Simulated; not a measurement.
# Cs2Y2Cd2Se6, r2SCAN: a self-consistent calculation at fixed positions

Program: an electronic-structure code (development build), plane waves with its own PAW datasets. The cell is a slab in vacuum. It was generated, and needn't be a real material.

## Input

Lengths are in Å, energies in eV and positions fractional. Keys for the starting density, mixing and convergence are left out.

```yaml
crystal:
  lattice:
    - [4.285916, 0.0, 0.0]
    - [2.184048, 7.949422, 0.0]
    - [0.0, 0.0, 20.533223]
  atoms:
    - { symbol: Cs, position: [0.709177, 0.497918, 0.22962] }
    - { symbol: Cs, position: [0.258466, 0.495001, 0.485725] }
    - { symbol: "Y", position: [0.994431, 0.004253, 0.367199] }
    - { symbol: "Y", position: [0.054769, 0.947052, 0.080496] }
    - { symbol: Cd, position: [0.484787, 0.046049, 0.222303] }
    - { symbol: Cd, position: [0.480951, 0.896769, 0.489951] }
    - { symbol: Se, position: [0.393361, 0.207143, 0.320469] }
    - { symbol: Se, position: [0.609485, 0.78946, 0.047193] }
    - { symbol: Se, position: [0.547722, 0.718861, 0.368688] }
    - { symbol: Se, position: [0.420196, 0.223877, 0.098261] }
    - { symbol: Se, position: [0.05559, 0.84868, 0.214723] }
    - { symbol: Se, position: [0.921098, 0.075191, 0.489003] }
kpoints:
  mp_grid: { grid: [4, 3, 1], shift: [0.5, 0.5, 0.0] }
magnetization:
  spin_polarized: false
scf:
  occupations: { method: gaussian, width: 0.2116 }
  lower_state_search: "off"
hamiltonian:
  pseudopotentials: { kind: paw }
  xc: r2scan
basis:
  ecutwfc: 500
```

## Result

- Free energy: -68510.4355 eV per cell, -5709.2030 eV per atom (its zero depends on the PAW datasets)
- Energy extrapolated to zero smearing: -68510.3474 eV per cell
- Valence electrons: 176
- k-points at the start of the run: 6
- Spin: not polarised

Electrons near each atom are the smooth valence density's integral over a sphere (radii in Å: Cs 1.40, Y 1.40, Cd 1.40, Se 1.40). The spheres may overlap, only waves up to 11 Å⁻¹ are summed, and the values aren't ionic charges.

| Atom | Electrons |
|---|---|
| Cs 1 | 6.69 |
| Cs 2 | 6.67 |
| Y 3 | 8.81 |
| Y 4 | 8.88 |
| Cd 5 | 18.83 |
| Cd 6 | 18.77 |
| Se 7 | 15.23 |
| Se 8 | 15.17 |
| Se 9 | 15.00 |
| Se 10 | 14.89 |
| Se 11 | 15.13 |
| Se 12 | 15.22 |

Long-wave Fourier components of the smooth valence density, as its integral over the cell times exp(-iG·r), in electrons:

| h k l | d, Å | Re | Im |
|---|---|---|---|
| 0 0 1 | 20.533 | -23.3 | -99.8 |
| 0 0 2 | 10.267 | 13.8 | -3.50 |
| 0 1 0 | 7.949 | 65.9 | 14.0 |
| 0 1 1 | 7.413 | -8.12 | -36.5 |
| 0 1 -1 | 7.413 | -11.3 | 33.5 |
| 0 0 3 | 6.844 | -20.9 | -20.4 |
| 0 1 2 | 6.285 | 4.55 | 6.60 |
| 0 1 -2 | 6.285 | 11.7 | 22.5 |
| 0 1 3 | 5.187 | -13.6 | -1.29 |
| 0 1 -3 | 5.187 | -28.6 | 4.77 |
| 0 0 4 | 5.133 | 28.8 | -11.4 |
| 0 1 4 | 4.312 | 11.8 | 13.8 |
| 0 1 -4 | 4.312 | 33.2 | 7.59 |
| 1 1 0 | 4.144 | -18.4 | -3.03 |

This state isn't known to be the ground state.
